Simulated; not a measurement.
# Eu2As2Ag2, PBE +U: a self-consistent calculation at fixed positions

Program: an electronic-structure code (development build), plane waves with its own PAW datasets. The cell matches entry 7209306 of the Crystallography Open Database, at 1.050 times its volume per atom.

## Input

Lengths are in Å, energies in eV and positions fractional. Keys for the starting density, mixing and convergence are left out.

```yaml
crystal:
  lattice:
    - [4.58977055, 0.0, 0.0]
    - [-2.29488527, 3.97485716, 0.0]
    - [0.0, 0.0, 8.23943087]
  atoms:
    - { symbol: Eu, position: [0.0, 0.0, 0.0] }
    - { symbol: Eu, position: [0.0, 0.0, 0.5] }
    - { symbol: As, position: [0.3333, 0.6667, 0.25] }
    - { symbol: As, position: [0.6666, 0.3333, 0.75] }
    - { symbol: Ag, position: [0.3333, 0.6667, 0.75] }
    - { symbol: Ag, position: [0.6666, 0.3333, 0.25] }
kpoints:
  mp_grid: { grid: [5, 5, 3], shift: [0.0, 0.0, 0.0] }
magnetization:
  spin_polarized: true
scf:
  occupations: { method: fermi_dirac, width: 0.0936 }
hamiltonian:
  pseudopotentials: { kind: paw }
  xc: pbe
  hubbard:
    projectors: all-electron-ortho-atomic
    sites: [{ species: Eu, l: f, u_eff: 3.36 }]
basis:
  ecutwfc: 420
```

## Result

- Free energy: -42430.6884 eV per cell, -7071.7814 eV per atom (its zero depends on the PAW datasets)
- Energy extrapolated to zero smearing: -42430.6793 eV per cell
- Valence electrons: 102
- k-points at the start of the run: 18
- Spin: collinear
- Total spin moment of the cell: about 14.0 μB

Electrons near each atom are the smooth valence density's integral over a sphere (radii in Å: Eu 1.40, As 1.40, Ag 1.40). The spheres may overlap, only waves up to 11 Å⁻¹ are summed, and the values aren't ionic charges. The spin moments are the program's own, from other spheres that don't overlap.

| Atom | Electrons | Spin moment, μB |
|---|---|---|
| Eu 1 | 14.80 | 6.93 |
| Eu 2 | 14.80 | 6.93 |
| As 3 | 14.07 | -0.05 |
| As 4 | 14.07 | -0.05 |
| Ag 5 | 18.13 | -0.01 |
| Ag 6 | 18.13 | -0.01 |

Long-wave Fourier components of the smooth valence density, as its integral over the cell times exp(-iG·r), in electrons:

| h k l | d, Å | Re | Im |
|---|---|---|---|
| 0 0 2 | 4.120 | -29.7 | 0.00 |
| 1 0 0 | 3.975 | -2.83 | -0.01 |
| 1 -1 0 | 3.975 | -2.83 | -0.01 |
| 0 1 0 | 3.975 | -2.82 | 0.00 |
| 1 0 1 | 3.580 | 5.00 | 0.00 |
| 1 0 -1 | 3.580 | -5.00 | 0.00 |
| 1 -1 1 | 3.580 | -5.00 | 0.00 |
| 1 -1 -1 | 3.580 | 5.00 | 0.00 |
| 0 1 1 | 3.580 | -5.00 | 0.00 |
| 0 1 -1 | 3.580 | 5.00 | 0.00 |
| 1 0 2 | 2.861 | 40.7 | 0.01 |
| 1 0 -2 | 2.861 | 40.7 | 0.01 |
| 1 -1 2 | 2.861 | 40.7 | 0.01 |
| 1 -1 -2 | 2.861 | 40.7 | 0.01 |

This state isn't known to be the ground state.
